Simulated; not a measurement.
# Cu2, PBE: a self-consistent calculation at fixed positions

Program: an electronic-structure code (development build), plane waves with its own PAW datasets. The system is an isolated atom, molecule or cluster in a periodic box.

## Input

Lengths are in Å, energies in eV and positions fractional. Keys for the starting density, mixing and convergence are left out.

```yaml
crystal:
  lattice:
    - [10.546023, 0.0, 0.0]
    - [0.0, 9.608583, 0.0]
    - [0.0, 0.0, 12.616819]
  atoms:
    - { symbol: Cu, position: [0.532791, 0.288886, 0.748748] }
    - { symbol: Cu, position: [0.432002, 0.353868, 0.989417] }
kpoints:
  mp_grid: { grid: [1, 1, 1], shift: [0.0, 0.0, 0.0] }
magnetization:
  spin_polarized: false
scf:
  occupations: { method: fermi_dirac }
  lower_state_search: "off"
hamiltonian:
  pseudopotentials: { kind: paw }
  xc: pbe
basis:
  ecutwfc: 420
```

## Result

- Free energy: -13244.2432 eV per cell, -6622.1216 eV per atom (its zero depends on the PAW datasets)
- Energy extrapolated to zero smearing: -13244.2274 eV per cell
- Valence electrons: 38
- k-points at the start of the run: 1
- Spin: not polarised

Electrons near each atom are the smooth valence density's integral over a sphere (radii in Å: Cu 1.40). The spheres may overlap, only waves up to 11 Å⁻¹ are summed, and the values aren't ionic charges.

| Atom | Electrons |
|---|---|
| Cu 1 | 17.89 |
| Cu 2 | 17.89 |

Long-wave Fourier components of the smooth valence density, as its integral over the cell times exp(-iG·r), in electrons:

| h k l | d, Å | Re | Im |
|---|---|---|---|
| 0 0 1 | 12.617 | 18.5 | 20.0 |
| 1 0 0 | 10.546 | -35.0 | -3.88 |
| 0 1 0 | 9.609 | -15.6 | -32.5 |
| 1 0 1 | 8.092 | -19.6 | -26.4 |
| 1 0 -1 | 8.092 | -13.3 | 11.5 |
| 0 1 1 | 7.644 | 7.63 | -19.4 |
| 0 1 -1 | 7.644 | -29.5 | -9.10 |
| 1 1 0 | 7.103 | 11.8 | 33.6 |
| 1 -1 0 | 7.103 | 16.5 | -26.4 |
| 0 0 2 | 6.308 | -0.17 | 2.32 |
| 1 1 1 | 6.189 | -13.2 | 25.0 |
| 1 1 -1 | 6.189 | 21.0 | 9.13 |
| 1 -1 1 | 6.189 | 33.7 | -6.45 |
| 1 -1 -1 | 6.189 | -2.72 | -10.1 |

This state isn't known to be the ground state.
